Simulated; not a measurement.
# Pt4Zr4Ge4, a composed functional +U: a self-consistent calculation at fixed positions

Program: an electronic-structure code (development build), plane waves with its own PAW datasets. The cell is strained, with displaced atoms. It was generated, and needn't be a real material.

## Input

Lengths are in Å, energies in eV and positions fractional. Keys for the starting density, mixing and convergence are left out.

```yaml
crystal:
  lattice:
    - [6.682833, 0.023297, 0.025991]
    - [0.01391, 3.969772, -0.025155]
    - [0.02992, -0.048502, 7.701599]
  atoms:
    - { symbol: Pt, position: [0.143292, 0.23634, 0.062751] }
    - { symbol: Pt, position: [0.355083, 0.747149, 0.571591] }
    - { symbol: Pt, position: [0.636145, 0.257173, 0.43278] }
    - { symbol: Pt, position: [0.869248, 0.718384, 0.93215] }
    - { symbol: Zr, position: [0.036305, 0.238436, 0.685078] }
    - { symbol: Zr, position: [0.47567, 0.762966, 0.182044] }
    - { symbol: Zr, position: [0.512666, 0.238849, 0.822634] }
    - { symbol: Zr, position: [0.966916, 0.749829, 0.30824] }
    - { symbol: Ge, position: [0.254651, 0.243128, 0.377668] }
    - { symbol: Ge, position: [0.231786, 0.749936, 0.872084] }
    - { symbol: Ge, position: [0.739291, 0.238477, 0.127845] }
    - { symbol: Ge, position: [0.736169, 0.767216, 0.622468] }
kpoints:
  mp_grid: { grid: [3, 5, 3], shift: [0.5, 0.5, 0.0] }
magnetization:
  spin_polarized: false
scf:
  occupations: { method: fermi_dirac, width: 0.0203 }
  lower_state_search: "off"
hamiltonian:
  pseudopotentials: { kind: paw }
  xc: { exchange: { rpbe: 0.28, b88: 0.72 }, correlation: lyp }
  hubbard:
    projectors: all-electron-ortho-atomic
    sites: [{ species: Pt, l: d, u_eff: 5.76 }]
basis:
  ecutwfc: 420
```

## Result

- Free energy: -84159.5323 eV per cell, -7013.2944 eV per atom (its zero depends on the PAW datasets)
- Energy extrapolated to zero smearing: -84159.5323 eV per cell
- Valence electrons: 176
- k-points at the start of the run: 23
- Spin: not polarised

Electrons near each atom are the smooth valence density's integral over a sphere (radii in Å: Pt 1.40, Zr 1.40, Ge 1.40). The spheres may overlap, only waves up to 11 Å⁻¹ are summed, and the values aren't ionic charges.

| Atom | Electrons |
|---|---|
| Pt 1 | 17.39 |
| Pt 2 | 17.41 |
| Pt 3 | 17.40 |
| Pt 4 | 17.37 |
| Zr 5 | 10.02 |
| Zr 6 | 10.06 |
| Zr 7 | 10.01 |
| Zr 8 | 9.98 |
| Ge 9 | 13.42 |
| Ge 10 | 13.62 |
| Ge 11 | 13.47 |
| Ge 12 | 13.37 |

Eigenvalues of the Hubbard occupation matrices (for one spin):

- Pt 1 5d: 0.90 0.91 0.92 0.93 0.94
- Pt 2 5d: 0.90 0.91 0.92 0.93 0.94
- Pt 3 5d: 0.90 0.91 0.93 0.93 0.94
- Pt 4 5d: 0.91 0.91 0.92 0.93 0.94

Long-wave Fourier components of the smooth valence density, as the integral over the cell of the density times exp(-iG·r), in electrons:

| h k l | d, Å | Re | Im |
|---|---|---|---|
| 0 0 1 | 7.701 | 0.79 | 0.61 |
| 1 0 0 | 6.683 | -0.68 | -2.33 |
| 1 0 1 | 5.067 | 25.1 | 1.09 |
| 1 0 -1 | 5.028 | 19.1 | -2.19 |
| 0 1 0 | 3.970 | 1.89 | -0.23 |
| 0 0 2 | 3.850 | 14.6 | -0.07 |
| 0 1 -1 | 3.547 | 23.9 | 0.93 |
| 0 1 1 | 3.510 | -25.6 | -1.07 |
| 1 1 0 | 3.423 | -2.06 | 0.93 |
| 1 -1 0 | 3.402 | -0.38 | -4.05 |
| 1 0 2 | 3.348 | 10.2 | 2.18 |
| 2 0 0 | 3.341 | -24.0 | -4.16 |
| 1 0 -2 | 3.325 | -10.4 | -2.93 |
| 1 1 -1 | 3.136 | -4.38 | 0.56 |

This state isn't known to be the ground state.
